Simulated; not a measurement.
# ScSe, PBE with spin-orbit coupling: a self-consistent calculation at fixed positions

Program: an electronic-structure code (development build), plane waves with its own PAW datasets. The cell is a known structure type with other elements put in, then strained and with its atoms displaced. It was generated, and needn't be a real material.

## Input

Lengths are in Å, energies in eV and positions fractional. Keys for the starting density, mixing and convergence are left out.

```yaml
crystal:
  lattice:
    - [0.033209, 2.68192, 2.803367]
    - [2.637825, -0.01661, 2.853186]
    - [2.610485, 2.7044, 0.01073]
  atoms:
    - { symbol: Sc, position: [0.500964, 0.495602, 0.509797] }
    - { symbol: Se, position: [0.009791, 0.986238, 0.014988] }
kpoints:
  mp_grid: { grid: [6, 6, 6], shift: [0.5, 0.0, 0.5] }
magnetization:
  noncollinear: true
  spin_orbit: true
scf:
  occupations: { method: gaussian, width: 0.1682 }
hamiltonian:
  pseudopotentials: { kind: paw_fr }
  xc: pbe
basis:
  ecutwfc: 420
```

## Result

- Free energy: -7608.1991 eV per cell, -3804.0996 eV per atom (its zero depends on the PAW datasets)
- Energy extrapolated to zero smearing: -7608.1896 eV per cell
- Valence electrons: 27
- k-points at the start of the run: 108
- Spin: spinor wavefunctions, with every site's spin moment under 0.01 μB

Electrons near each atom are the smooth valence density's integral over a sphere (radii in Å: Sc 1.40, Se 1.40). The spheres may overlap, only waves up to 11 Å⁻¹ are summed, and the values aren't ionic charges.

| Atom | Electrons |
|---|---|
| Sc 1 | 9.66 |
| Se 2 | 15.30 |

Long-wave Fourier components of the smooth valence density, as the integral over the cell of the density times exp(-iG·r), in electrons:

| h k l | d, Å | Re | Im |
|---|---|---|---|
| 0 1 0 | 3.160 | 4.64 | 0.80 |
| 1 1 1 | 3.136 | 4.64 | -0.52 |
| 0 0 1 | 3.118 | 4.62 | -0.66 |
| 1 0 0 | 3.085 | 4.62 | -0.65 |
| 1 1 0 | 2.822 | 16.5 | 0.39 |
| 1 0 1 | 2.701 | 15.7 | -1.96 |
| 0 1 1 | 2.607 | 15.4 | -0.26 |
| 0 1 -1 | 1.965 | 11.5 | 1.73 |
| 2 1 1 | 1.938 | 11.4 | -1.17 |
| 1 2 1 | 1.937 | 11.4 | 0.08 |
| 1 0 -1 | 1.894 | 11.1 | 0.45 |
| 1 1 2 | 1.878 | 10.9 | -1.56 |
| 1 -1 0 | 1.874 | 10.9 | -1.20 |
| 1 2 0 | 1.699 | 3.29 | 0.57 |

This state isn't known to be the ground state.
